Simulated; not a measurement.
# P8Sr2, r2SCAN: a self-consistent calculation at fixed positions

Program: an electronic-structure code (development build), plane waves with its own PAW datasets. The cell is a crystal's, with a point defect. It was generated, and needn't be a real material.

## Input

Lengths are in Å, energies in eV and positions fractional. Keys for the starting density, mixing and convergence are left out.

```yaml
crystal:
  lattice:
    - [5.63932, 0.122572, 0.001189]
    - [2.691506, -6.090969, -0.022494]
    - [2.24461, 0.025747, -6.048153]
  atoms:
    - { symbol: P, position: [0.500329, 0.581592, 0.826931] }
    - { symbol: P, position: [0.900427, 0.559852, 0.672963] }
    - { symbol: P, position: [0.513623, 0.406866, 0.154859] }
    - { symbol: Sr, position: [0.067062, 0.435296, 0.293516] }
    - { symbol: Sr, position: [0.070539, 0.87821, 0.748306] }
    - { symbol: P, position: [0.891684, 0.131478, 0.263476] }
    - { symbol: P, position: [0.410291, 0.816718, 0.364196] }
    - { symbol: P, position: [0.801746, 0.81805, 0.193259] }
    - { symbol: P, position: [0.667632, 0.177215, 0.665806] }
    - { symbol: P, position: [0.233592, 0.196065, 0.823913] }
kpoints:
  mp_grid: { grid: [4, 3, 3], shift: [0.5, 0.0, 0.5] }
magnetization:
  spin_polarized: false
scf:
  occupations: { method: fermi_dirac }
  lower_state_search: "off"
hamiltonian:
  pseudopotentials: { kind: paw }
  xc: r2scan
basis:
  ecutwfc: 500
```

## Result

- Free energy: -13178.2134 eV per cell, -1317.8213 eV per atom (its zero depends on the PAW datasets)
- Energy extrapolated to zero smearing: -13178.1291 eV per cell
- Valence electrons: 60
- k-points at the start of the run: 18
- Spin: not polarised

Electrons near each atom are the smooth valence density's integral over a sphere (radii in Å: P 1.39, Sr 1.40). The spheres may overlap, only waves up to 11 Å⁻¹ are summed, and the values aren't ionic charges.

| Atom | Electrons |
|---|---|
| P 1 | 4.70 |
| P 2 | 4.75 |
| P 3 | 4.62 |
| Sr 4 | 8.63 |
| Sr 5 | 8.47 |
| P 6 | 4.39 |
| P 7 | 4.51 |
| P 8 | 4.72 |
| P 9 | 4.51 |
| P 10 | 4.34 |

Long-wave Fourier components of the smooth valence density, as its integral over the cell times exp(-iG·r), in electrons:

| h k l | d, Å | Re | Im |
|---|---|---|---|
| 0 1 0 | 6.148 | -3.01 | 0.71 |
| 0 0 1 | 6.048 | -1.83 | 0.42 |
| 1 0 0 | 4.931 | 8.55 | -0.63 |
| 1 1 0 | 4.781 | 2.21 | 1.33 |
| 1 0 1 | 4.618 | -0.63 | -0.87 |
| 1 1 1 | 4.512 | 1.89 | 9.53 |
| 0 1 1 | 4.328 | -3.84 | 5.07 |
| 0 1 -1 | 4.295 | 2.93 | -6.58 |
| 1 0 -1 | 3.333 | -4.22 | -0.43 |
| 1 -1 0 | 3.307 | 1.14 | -0.33 |
| 1 1 -1 | 3.278 | 2.29 | -5.71 |
| 1 -1 1 | 3.201 | 18.2 | 2.19 |
| 1 2 0 | 3.174 | 8.64 | 4.08 |
| 1 2 1 | 3.097 | -15.1 | -0.50 |

This state isn't known to be the ground state.
